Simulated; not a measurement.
# W2F4, r2SCAN: a self-consistent calculation at fixed positions

Program: an electronic-structure code (development build), plane waves with its own PAW datasets. The cell is a known structure type with other elements put in, at an estimated volume. It was generated, and needn't be a real material.

## Input

Lengths are in Å, energies in eV and positions fractional. Keys for the starting density, mixing and convergence are left out.

```yaml
crystal:
  lattice:
    - [5.148097, 0.0, 0.0]
    - [0.0, 5.148097, 0.0]
    - [0.0, 0.0, 2.934203]
  atoms:
    - { symbol: W, position: [0.0, 0.0, 0.0] }
    - { symbol: W, position: [0.5, 0.5, 0.5] }
    - { symbol: F, position: [0.3, 0.3, 0.0] }
    - { symbol: F, position: [0.2, 0.8, 0.5] }
    - { symbol: F, position: [0.7, 0.7, 0.0] }
    - { symbol: F, position: [0.8, 0.2, 0.5] }
kpoints:
  mp_grid: { grid: [4, 4, 6], shift: [0.5, 0.5, 0.0] }
magnetization:
  spin_polarized: false
scf:
  occupations: { method: fermi_dirac }
  lower_state_search: "off"
hamiltonian:
  pseudopotentials: { kind: paw }
  xc: r2scan
basis:
  ecutwfc: 500
```

## Result

- Free energy: -24026.5272 eV per cell, -4004.4212 eV per atom (its zero depends on the PAW datasets)
- Energy extrapolated to zero smearing: -24026.4348 eV per cell
- Valence electrons: 56
- k-points at the start of the run: 12
- Spin: not polarised

Electrons near each atom are the smooth valence density's integral over a sphere (radii in Å: W 1.40, F 0.96). The spheres may overlap, only waves up to 11 Å⁻¹ are summed, and the values aren't ionic charges.

| Atom | Electrons |
|---|---|
| W 1 | 12.66 |
| W 2 | 12.66 |
| F 3 | 6.82 |
| F 4 | 6.82 |
| F 5 | 6.82 |
| F 6 | 6.82 |

Long-wave Fourier components of the smooth valence density, as its integral over the cell times exp(-iG·r), in electrons:

| h k l | d, Å | Re | Im |
|---|---|---|---|
| 1 1 0 | 3.640 | 20.0 | 0.00 |
| 1 -1 0 | 3.640 | 20.0 | 0.00 |
| 0 2 0 | 2.574 | -3.58 | 0.00 |
| 2 0 0 | 2.574 | -3.58 | 0.00 |
| 0 1 1 | 2.549 | 5.98 | 0.00 |
| 0 1 -1 | 2.549 | 5.98 | 0.00 |
| 1 0 1 | 2.549 | 5.98 | 0.00 |
| 1 0 -1 | 2.549 | 5.98 | 0.00 |
| 1 2 0 | 2.302 | 10.0 | 0.00 |
| 1 -2 0 | 2.302 | -10.0 | 0.00 |
| 2 1 0 | 2.302 | 10.0 | 0.00 |
| 2 -1 0 | 2.302 | -10.0 | 0.00 |
| 1 1 1 | 2.284 | -16.3 | 0.00 |
| 1 1 -1 | 2.284 | -16.3 | 0.00 |

This state isn't known to be the ground state.
